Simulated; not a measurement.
# Rh8Mg8Pr8, BLYP: a self-consistent calculation at fixed positions

Program: an electronic-structure code (development build), plane waves with its own PAW datasets. The cell is strained, with displaced atoms. It was generated, and needn't be a real material.

## Input

Lengths are in Å, energies in eV and positions fractional. Keys for the starting density, mixing and convergence are left out.

```yaml
crystal:
  lattice:
    - [7.381349, 0.040628, -0.000273]
    - [0.04684, 8.540449, -0.033728]
    - [-0.000329, -0.035249, 8.818915]
  atoms:
    - { symbol: Rh, position: [0.254143, 0.124739, 0.377797] }
    - { symbol: Rh, position: [0.248102, 0.624155, 0.371693] }
    - { symbol: Rh, position: [0.25624, 0.376177, 0.868043] }
    - { symbol: Rh, position: [0.249858, 0.878281, 0.872745] }
    - { symbol: Rh, position: [0.747155, 0.13394, 0.129452] }
    - { symbol: Rh, position: [0.752936, 0.625491, 0.131405] }
    - { symbol: Rh, position: [0.749125, 0.368423, 0.626445] }
    - { symbol: Rh, position: [0.747598, 0.868828, 0.632859] }
    - { symbol: Mg, position: [0.126984, 0.119424, 0.054651] }
    - { symbol: Mg, position: [0.134298, 0.623443, 0.05805] }
    - { symbol: Mg, position: [0.364919, 0.374744, 0.556681] }
    - { symbol: Mg, position: [0.356806, 0.876359, 0.560496] }
    - { symbol: Mg, position: [0.635343, 0.132009, 0.44048] }
    - { symbol: Mg, position: [0.63711, 0.629472, 0.442712] }
    - { symbol: Mg, position: [0.863701, 0.372142, 0.936134] }
    - { symbol: Mg, position: [0.860701, 0.865934, 0.933186] }
    - { symbol: Pr, position: [0.027134, 0.119913, 0.680218] }
    - { symbol: Pr, position: [0.037929, 0.624831, 0.674137] }
    - { symbol: Pr, position: [0.469187, 0.372085, 0.179343] }
    - { symbol: Pr, position: [0.461787, 0.872569, 0.176689] }
    - { symbol: Pr, position: [0.536069, 0.124625, 0.820364] }
    - { symbol: Pr, position: [0.531756, 0.620834, 0.823538] }
    - { symbol: Pr, position: [0.968842, 0.370259, 0.320585] }
    - { symbol: Pr, position: [0.966926, 0.875206, 0.324247] }
kpoints:
  mp_grid: { grid: [3, 2, 2], shift: [0.0, 0.0, 0.5] }
magnetization:
  spin_polarized: false
scf:
  occupations: { method: fermi_dirac }
  lower_state_search: "off"
hamiltonian:
  pseudopotentials: { kind: paw }
  xc: blyp
basis:
  ecutwfc: 420
```

## Result

- Free energy: -122397.1999 eV per cell, -5099.8833 eV per atom (its zero depends on the PAW datasets)
- Energy extrapolated to zero smearing: -122395.3345 eV per cell
- Valence electrons: 320
- k-points at the start of the run: 6
- Spin: not polarised

Electrons near each atom are the smooth valence density's integral over a sphere (radii in Å: Rh 1.40, Mg 1.40, Pr 1.40). The spheres may overlap, only waves up to 11 Å⁻¹ are summed, and the values aren't ionic charges.

| Atom | Electrons |
|---|---|
| Rh 1 | 16.22 |
| Rh 2 | 16.21 |
| Rh 3 | 16.21 |
| Rh 4 | 16.22 |
| Rh 5 | 16.21 |
| Rh 6 | 16.20 |
| Rh 7 | 16.22 |
| Rh 8 | 16.22 |
| Mg 9 | 9.02 |
| Mg 10 | 9.02 |
| Mg 11 | 9.05 |
| Mg 12 | 9.04 |
| Mg 13 | 9.05 |
| Mg 14 | 9.02 |
| Mg 15 | 9.03 |
| Mg 16 | 9.03 |
| Pr 17 | 10.44 |
| Pr 18 | 10.44 |
| Pr 19 | 10.44 |
| Pr 20 | 10.42 |
| Pr 21 | 10.44 |
| Pr 22 | 10.44 |
| Pr 23 | 10.43 |
| Pr 24 | 10.43 |

Long-wave Fourier components of the smooth valence density, as its integral over the cell times exp(-iG·r), in electrons:

| h k l | d, Å | Re | Im |
|---|---|---|---|
| 0 0 1 | 8.819 | -1.13 | 1.49 |
| 0 1 0 | 8.540 | -0.29 | -0.77 |
| 1 0 0 | 7.381 | -0.43 | 0.22 |
| 0 1 -1 | 6.159 | 0.39 | -0.84 |
| 0 1 1 | 6.111 | -0.61 | 1.89 |
| 1 0 -1 | 5.660 | 9.03 | 0.98 |
| 1 0 1 | 5.660 | 9.12 | 0.80 |
| 1 1 0 | 5.615 | 2.24 | 0.92 |
| 1 -1 0 | 5.554 | -1.03 | -2.26 |
| 1 1 -1 | 4.748 | 1.52 | -0.81 |
| 1 1 1 | 4.725 | -0.12 | -0.85 |
| 1 -1 1 | 4.711 | -1.29 | 2.33 |
| 1 -1 -1 | 4.689 | 0.67 | -1.74 |
| 0 0 2 | 4.409 | 1.43 | 1.33 |

This state isn't known to be the ground state.
